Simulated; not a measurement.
# Ca2Sb2Cu2, PBE: a self-consistent calculation at fixed positions

Program: an electronic-structure code (development build), plane waves with its own PAW datasets. The cell is strained, with displaced atoms. It was generated, and needn't be a real material.

## Input

Lengths are in Å, energies in eV and positions fractional. Keys for the starting density, mixing and convergence are left out.

```yaml
crystal:
  lattice:
    - [4.269287, 0.016828, 0.006971]
    - [-2.12007, 3.664467, 0.047708]
    - [0.012757, 0.108185, 8.064433]
  atoms:
    - { symbol: Ca, position: [3.4e-05, 0.037189, 0.99232] }
    - { symbol: Ca, position: [0.982695, 0.000551, 0.48773] }
    - { symbol: Sb, position: [0.308107, 0.653557, 0.732911] }
    - { symbol: Sb, position: [0.729658, 0.379363, 0.250261] }
    - { symbol: Cu, position: [0.329269, 0.696558, 0.264198] }
    - { symbol: Cu, position: [0.668245, 0.371456, 0.750495] }
kpoints:
  mp_grid: { grid: [5, 5, 3], shift: [0.0, 0.0, 0.0] }
magnetization:
  spin_polarized: false
scf:
  occupations: { method: fermi_dirac }
  lower_state_search: "off"
hamiltonian:
  pseudopotentials: { kind: paw }
  xc: pbe
basis:
  ecutwfc: 420
```

## Result

- Free energy: -29855.9214 eV per cell, -4975.9869 eV per atom (its zero depends on the PAW datasets)
- Energy extrapolated to zero smearing: -29855.8995 eV per cell
- Valence electrons: 88
- k-points at the start of the run: 38
- Spin: not polarised

Electrons near each atom are the smooth valence density's integral over a sphere (radii in Å: Ca 1.40, Sb 1.40, Cu 1.40). The spheres may overlap, only waves up to 11 Å⁻¹ are summed, and the values aren't ionic charges.

| Atom | Electrons |
|---|---|
| Ca 1 | 8.50 |
| Ca 2 | 8.57 |
| Sb 3 | 13.47 |
| Sb 4 | 13.52 |
| Cu 5 | 18.89 |
| Cu 6 | 18.83 |

Long-wave Fourier components of the smooth valence density, as the integral over the cell of the density times exp(-iG·r), in electrons:

| h k l | d, Å | Re | Im |
|---|---|---|---|
| 0 0 1 | 8.062 | -3.07 | -0.26 |
| 0 0 2 | 4.031 | -40.2 | 2.44 |
| 1 0 0 | 3.703 | -7.28 | 1.21 |
| 1 -1 0 | 3.678 | -14.4 | -1.00 |
| 0 1 0 | 3.672 | -16.7 | 3.37 |
| 1 0 1 | 3.386 | -6.81 | -1.12 |
| 0 1 1 | 3.377 | 11.6 | -7.77 |
| 1 -1 -1 | 3.361 | -8.62 | -7.09 |
| 1 0 -1 | 3.345 | 8.92 | 4.18 |
| 1 -1 1 | 3.333 | 11.4 | 4.72 |
| 0 1 -1 | 3.308 | -9.99 | 0.61 |
| 0 1 2 | 2.752 | 34.2 | -3.67 |
| 1 0 2 | 2.750 | 28.0 | 0.53 |
| 1 -1 -2 | 2.732 | 33.1 | 4.38 |

This state isn't known to be the ground state.
